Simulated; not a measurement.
# PdSb2Cs2Br4, HSE06: a self-consistent calculation at fixed positions

Program: an electronic-structure code (development build), plane waves with its own PAW datasets. The cell is a known structure type with other elements put in, at an estimated volume. It was generated, and needn't be a real material.

## Input

Lengths are in Å, energies in eV and positions fractional. Keys for the starting density, mixing and convergence are left out.

```yaml
crystal:
  lattice:
    - [-4.129215, 4.129215, 4.418954]
    - [4.129215, -4.129215, 4.418954]
    - [4.129215, 4.129215, -4.418954]
  atoms:
    - { symbol: Pd, position: [0.0, 0.0, 0.0] }
    - { symbol: Sb, position: [0.34815, 0.34815, 0.0] }
    - { symbol: Sb, position: [0.65185, 0.65185, 0.0] }
    - { symbol: Cs, position: [0.75, 0.25, 0.5] }
    - { symbol: Cs, position: [0.25, 0.75, 0.5] }
    - { symbol: Br, position: [0.20356, 0.20356, 0.40712] }
    - { symbol: Br, position: [0.20356, 0.79644, 0.0] }
    - { symbol: Br, position: [0.79644, 0.79644, 0.59288] }
    - { symbol: Br, position: [0.79644, 0.20356, 0.0] }
kpoints:
  mp_grid: { grid: [2, 2, 2], shift: [0, 0, 0] }
magnetization:
  spin_polarized: false
scf:
  occupations: { method: fermi_dirac }
hamiltonian:
  pseudopotentials: { kind: paw }
  xc: hse06
basis:
  ecutwfc: 420
```

## Result

The hybrid ran on the mesh above. Its free energy and density were then corrected to a 3×3×3 mesh, by adding the change that a PBE run showed between the two meshes.

- Free energy: -42450.4265 eV per cell, -4716.7141 eV per atom (its zero depends on the PAW datasets)
- Valence electrons: 94
- k-points at the start of the run: 4
- Spin: not polarised

Electrons near each atom are the smooth valence density's integral over a sphere (radii in Å: Pd 1.40, Sb 1.40, Cs 1.40, Br 1.40). The spheres may overlap, only waves up to 11 Å⁻¹ are summed, and the values aren't ionic charges.

| Atom | Electrons |
|---|---|
| Pd 1 | 17.60 |
| Sb 2 | 12.94 |
| Sb 3 | 12.94 |
| Cs 4 | 6.70 |
| Cs 5 | 6.70 |
| Br 6 | 6.18 |
| Br 7 | 6.18 |
| Br 8 | 6.18 |
| Br 9 | 6.18 |

Long-wave Fourier components of the smooth valence density, as its integral over the cell times exp(-iG·r), in electrons:

| h k l | d, Å | Re | Im |
|---|---|---|---|
| 0 1 0 | 6.034 | 7.65 | 0.00 |
| 0 1 -1 | 6.034 | 7.65 | 0.00 |
| 1 0 0 | 6.034 | 7.65 | 0.00 |
| 1 0 -1 | 6.034 | 7.65 | 0.00 |
| 0 0 1 | 5.840 | 30.2 | 0.00 |
| 1 -1 0 | 5.840 | 30.2 | 0.00 |
| 1 1 -1 | 4.419 | 15.6 | 0.00 |
| 1 -1 1 | 4.129 | 30.8 | 0.00 |
| 1 -1 -1 | 4.129 | 30.8 | 0.00 |
| 0 2 -1 | 3.524 | 15.6 | 0.00 |
| 1 1 0 | 3.524 | 15.6 | 0.00 |
| 1 1 -2 | 3.524 | 15.6 | 0.00 |
| 2 0 -1 | 3.524 | 15.6 | 0.00 |
| 0 1 1 | 3.408 | -2.02 | 0.00 |

This state isn't known to be the ground state.
